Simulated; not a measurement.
# IrY, r2SCANh: a self-consistent calculation at fixed positions

Program: an electronic-structure code (development build), plane waves with its own PAW datasets. The cell is strained, with displaced atoms. It was generated, and needn't be a real material.

## Input

Lengths are in Å, energies in eV and positions fractional. Keys for the starting density, mixing and convergence are left out.

```yaml
crystal:
  lattice:
    - [3.402502, 0.014088, 0.009083]
    - [0.014088, 3.374139, 0.019834]
    - [0.009083, 0.019834, 3.401495]
  atoms:
    - { symbol: Ir, position: [0.969141, 0.006503, 0.002355], spin: 1.0 }
    - { symbol: "Y", position: [0.578846, 0.485587, 0.491564] }
kpoints:
  mp_grid: { grid: [3, 3, 3], shift: [0, 0, 0] }
magnetization:
  spin_polarized: true
scf:
  occupations: { method: cold, width: 0.264 }
hamiltonian:
  pseudopotentials: { kind: paw }
  xc: r2scanh
basis:
  ecutwfc: 500
```

## Result

The hybrid ran on the mesh above. Its free energy and density were then corrected to a 5×5×5 mesh, by adding the change that an r2SCAN run showed between the two meshes.

- Free energy: -15808.1946 eV per cell, -7904.0973 eV per atom (its zero depends on the PAW datasets)
- Valence electrons: 28
- k-points at the start of the run: 14
- Spin: collinear, with every site's spin moment under 0.01 μB

Electrons near each atom are the smooth valence density's integral over a sphere (radii in Å: Ir 1.40, Y 1.40). The spheres may overlap, only waves up to 11 Å⁻¹ are summed, and the values aren't ionic charges.

| Atom | Electrons |
|---|---|
| Ir 1 | 16.08 |
| Y 2 | 9.13 |

Long-wave Fourier components of the smooth valence density, as the integral over the cell of the density times exp(-iG·r), in electrons:

| h k l | d, Å | Re | Im |
|---|---|---|---|
| 1 0 0 | 3.402 | 5.70 | 5.12 |
| 0 0 1 | 3.401 | 5.25 | -0.50 |
| 0 1 0 | 3.374 | 5.21 | -1.01 |
| 1 0 1 | 2.412 | 11.1 | -0.29 |
| 0 1 1 | 2.409 | 11.5 | 0.12 |
| 1 1 0 | 2.406 | 11.2 | -0.36 |
| 1 0 -1 | 2.399 | 10.8 | -0.42 |
| 1 -1 0 | 2.386 | 10.6 | -0.34 |
| 0 1 -1 | 2.381 | 11.4 | -0.06 |
| 1 1 1 | 1.975 | 2.80 | 1.72 |
| 1 -1 -1 | 1.957 | 2.99 | 2.95 |
| 1 1 -1 | 1.953 | 2.83 | 2.09 |
| 1 -1 1 | 1.949 | 2.86 | 2.54 |
| 2 0 0 | 1.701 | 4.77 | -0.05 |

This state isn't known to be the ground state.
